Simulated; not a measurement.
# NdPr, PBE: a self-consistent calculation at fixed positions

Program: an electronic-structure code (development build), plane waves with its own PAW datasets. The cell is a known structure type with other elements put in, at an estimated volume. It was generated, and needn't be a real material.

## Input

Lengths are in Å, energies in eV and positions fractional. Keys for the starting density, mixing and convergence are left out.

```yaml
crystal:
  lattice:
    - [0.0, 3.170862, 3.170862]
    - [3.170862, 0.0, 3.170862]
    - [3.170862, 3.170862, 0.0]
  atoms:
    - { symbol: Nd, position: [0.0, 0.0, 0.0] }
    - { symbol: Pr, position: [0.5, 0.5, 0.5] }
kpoints:
  mp_grid: { grid: [5, 5, 5], shift: [0.0, 0.0, 0.0] }
magnetization:
  spin_polarized: false
scf:
  occupations: { method: cold, width: 0.0175 }
  lower_state_search: "off"
hamiltonian:
  pseudopotentials: { kind: paw }
  xc: pbe
basis:
  ecutwfc: 420
```

## Result

- Free energy: -14262.4815 eV per cell, -7131.2408 eV per atom (its zero depends on the PAW datasets)
- Energy extrapolated to zero smearing: -14262.4817 eV per cell
- Valence electrons: 27
- k-points at the start of the run: 10
- Spin: not polarised

Electrons near each atom are the smooth valence density's integral over a sphere (radii in Å: Nd 1.40, Pr 1.40). The spheres may overlap, only waves up to 11 Å⁻¹ are summed, and the values aren't ionic charges.

| Atom | Electrons |
|---|---|
| Nd 1 | 11.73 |
| Pr 2 | 10.61 |

Long-wave Fourier components of the smooth valence density, as its integral over the cell times exp(-iG·r), in electrons:

| h k l | d, Å | Re | Im |
|---|---|---|---|
| 0 1 0 | 3.661 | 0.99 | 0.00 |
| 1 0 0 | 3.661 | 0.99 | 0.00 |
| 1 1 1 | 3.661 | 0.99 | 0.00 |
| 0 0 1 | 3.661 | 0.99 | 0.00 |
| 0 1 1 | 3.171 | 12.9 | 0.00 |
| 1 0 1 | 3.171 | 12.9 | 0.00 |
| 1 1 0 | 3.171 | 12.9 | 0.00 |
| 1 -1 0 | 2.242 | 7.43 | 0.00 |
| 0 1 -1 | 2.242 | 7.43 | 0.00 |
| 1 0 -1 | 2.242 | 7.43 | 0.00 |
| 1 1 2 | 2.242 | 7.43 | 0.00 |
| 1 2 1 | 2.242 | 7.43 | 0.00 |
| 2 1 1 | 2.242 | 7.43 | 0.00 |
| 0 1 2 | 1.912 | 0.71 | 0.00 |

This state isn't known to be the ground state.
